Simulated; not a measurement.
# Lu4S8Mg2, PBE: a self-consistent calculation at fixed positions

Program: an electronic-structure code (development build), plane waves with its own PAW datasets. The cell is strained, with displaced atoms. It was generated, and needn't be a real material.

## Input

Lengths are in Å, energies in eV and positions fractional. Keys for the starting density, mixing and convergence are left out.

```yaml
crystal:
  lattice:
    - [-0.035414, 5.438122, 5.493389]
    - [5.484154, -0.037282, 5.495256]
    - [5.478447, 5.434282, -0.031574]
  atoms:
    - { symbol: Lu, position: [0.619629, 0.642827, 0.620328] }
    - { symbol: Lu, position: [0.112114, 0.651487, 0.621309] }
    - { symbol: Lu, position: [0.564708, 0.644099, 0.156148] }
    - { symbol: Lu, position: [0.578385, 0.177253, 0.62013] }
    - { symbol: S, position: [0.360621, 0.38446, 0.323851] }
    - { symbol: S, position: [0.361317, 0.899206, 0.881602] }
    - { symbol: S, position: [0.34095, 0.374602, 0.864976] }
    - { symbol: S, position: [0.863153, 0.39195, 0.878244] }
    - { symbol: S, position: [0.883289, 0.387842, 0.378614] }
    - { symbol: S, position: [0.862827, 0.861358, 0.867245] }
    - { symbol: S, position: [0.380229, 0.907344, 0.349201] }
    - { symbol: S, position: [0.849159, 0.866877, 0.367216] }
    - { symbol: Mg, position: [0.001076, 0.011341, 0.020288] }
    - { symbol: Mg, position: [0.265808, 0.240137, 0.257823] }
kpoints:
  mp_grid: { grid: [3, 3, 3], shift: [0.5, 0.0, 0.5] }
magnetization:
  spin_polarized: false
scf:
  occupations: { method: fermi_dirac }
  lower_state_search: "off"
hamiltonian:
  pseudopotentials: { kind: paw }
  xc: pbe
basis:
  ecutwfc: 420
```

## Result

- Free energy: -70015.4280 eV per cell, -5001.1020 eV per atom (its zero depends on the PAW datasets)
- Energy extrapolated to zero smearing: -70015.4279 eV per cell
- Valence electrons: 168
- k-points at the start of the run: 14
- Spin: not polarised

Electrons near each atom are the smooth valence density's integral over a sphere (radii in Å: Lu 1.40, S 1.32, Mg 1.40). The spheres may overlap, only waves up to 11 Å⁻¹ are summed, and the values aren't ionic charges.

| Atom | Electrons |
|---|---|
| Lu 1 | 22.81 |
| Lu 2 | 22.83 |
| Lu 3 | 22.85 |
| Lu 4 | 22.81 |
| S 5 | 5.57 |
| S 6 | 5.47 |
| S 7 | 5.48 |
| S 8 | 5.37 |
| S 9 | 5.33 |
| S 10 | 5.36 |
| S 11 | 5.53 |
| S 12 | 5.47 |
| Mg 13 | 9.20 |
| Mg 14 | 9.87 |

Long-wave Fourier components of the smooth valence density, as its integral over the cell times exp(-iG·r), in electrons:

| h k l | d, Å | Re | Im |
|---|---|---|---|
| 0 1 0 | 6.354 | -21.7 | 23.7 |
| 1 0 0 | 6.351 | -31.1 | 11.2 |
| 0 0 1 | 6.345 | -26.1 | 16.1 |
| 1 1 1 | 6.297 | -20.8 | -24.4 |
| 1 1 0 | 5.510 | 1.16 | 0.23 |
| 0 1 1 | 5.499 | 7.55 | -3.71 |
| 1 0 1 | 5.455 | 0.80 | 0.68 |
| 1 0 -1 | 3.903 | 17.8 | -8.63 |
| 0 1 -1 | 3.888 | 16.1 | 0.33 |
| 1 -1 0 | 3.887 | 17.1 | -5.37 |
| 1 2 1 | 3.882 | 15.9 | 1.40 |
| 2 1 1 | 3.865 | 12.3 | 11.8 |
| 1 1 2 | 3.858 | 16.3 | -8.02 |
| 1 1 -1 | 3.327 | 36.6 | -26.8 |

This state isn't known to be the ground state.
